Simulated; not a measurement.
# Sr2FCdO6, r2SCAN: a self-consistent calculation at fixed positions

Program: an electronic-structure code (development build), plane waves with its own PAW datasets. The cell is a known structure type with other elements put in, at an estimated volume, with no exact symmetry. It was generated, and needn't be a real material.

## Input

Lengths are in Å, energies in eV and positions fractional. Keys for the starting density, mixing and convergence are left out.

```yaml
crystal:
  lattice:
    - [-0.06616435, 5.49658897, -0.01513376]
    - [5.46734495, -0.06653418, -0.02472018]
    - [2.71630079, 2.72518254, -3.94133185]
  atoms:
    - { symbol: Sr, position: [0.241595, 0.746396, 0.505002] }
    - { symbol: Sr, position: [0.756416, 0.255349, 0.488254] }
    - { symbol: F, position: [0.997825, 0.993389, 0.001469] }
    - { symbol: Cd, position: [0.496264, 0.495319, 0.004485] }
    - { symbol: O, position: [0.244178, 0.230499, 0.51815] }
    - { symbol: O, position: [0.748556, 0.760332, 0.490718] }
    - { symbol: O, position: [0.203476, 0.262676, 0.025083] }
    - { symbol: O, position: [0.797021, 0.729412, 0.984384] }
    - { symbol: O, position: [0.271056, 0.784415, 0.994786] }
    - { symbol: O, position: [0.718059, 0.207565, 0.023292] }
kpoints:
  mp_grid: { grid: [4, 4, 5], shift: [0.0, 0.0, 0.5] }
magnetization:
  spin_polarized: false
scf:
  occupations: { method: fermi_dirac }
  lower_state_search: "off"
hamiltonian:
  pseudopotentials: { kind: paw }
  xc: r2scan
basis:
  ecutwfc: 500
```

## Result

- Free energy: -19587.9384 eV per cell, -1958.7938 eV per atom (its zero depends on the PAW datasets)
- Energy extrapolated to zero smearing: -19587.8347 eV per cell
- Valence electrons: 83
- k-points at the start of the run: 42
- Spin: not polarised

Electrons near each atom are the smooth valence density's integral over a sphere (radii in Å: Sr 1.40, F 0.96, Cd 1.40, O 0.95). The spheres may overlap, only waves up to 11 Å⁻¹ are summed, and the values aren't ionic charges.

| Atom | Electrons |
|---|---|
| Sr 1 | 8.06 |
| Sr 2 | 8.05 |
| F 3 | 6.46 |
| Cd 4 | 19.72 |
| O 5 | 5.52 |
| O 6 | 5.52 |
| O 7 | 5.55 |
| O 8 | 5.53 |
| O 9 | 5.52 |
| O 10 | 5.52 |

Long-wave Fourier components of the smooth valence density, as its integral over the cell times exp(-iG·r), in electrons:

| h k l | d, Å | Re | Im |
|---|---|---|---|
| 1 0 1 | 4.512 | -8.40 | 0.06 |
| 0 1 1 | 4.503 | -11.5 | 0.12 |
| 1 0 0 | 4.489 | -8.09 | -0.36 |
| 0 1 0 | 4.466 | -8.10 | -0.17 |
| 1 -1 0 | 3.923 | 18.3 | -0.79 |
| 0 0 1 | 3.921 | 19.1 | -1.34 |
| 1 1 1 | 3.829 | 18.6 | 0.70 |
| 1 -1 -1 | 2.777 | 16.3 | -0.60 |
| 1 -1 1 | 2.770 | 17.3 | -0.10 |
| 1 1 2 | 2.753 | 17.1 | 0.39 |
| 2 0 1 | 2.748 | 18.4 | 0.90 |
| 0 2 1 | 2.733 | 18.3 | 0.95 |
| 1 1 0 | 2.726 | 16.6 | 0.76 |
| 0 1 2 | 2.366 | -8.71 | 0.46 |

This state isn't known to be the ground state.
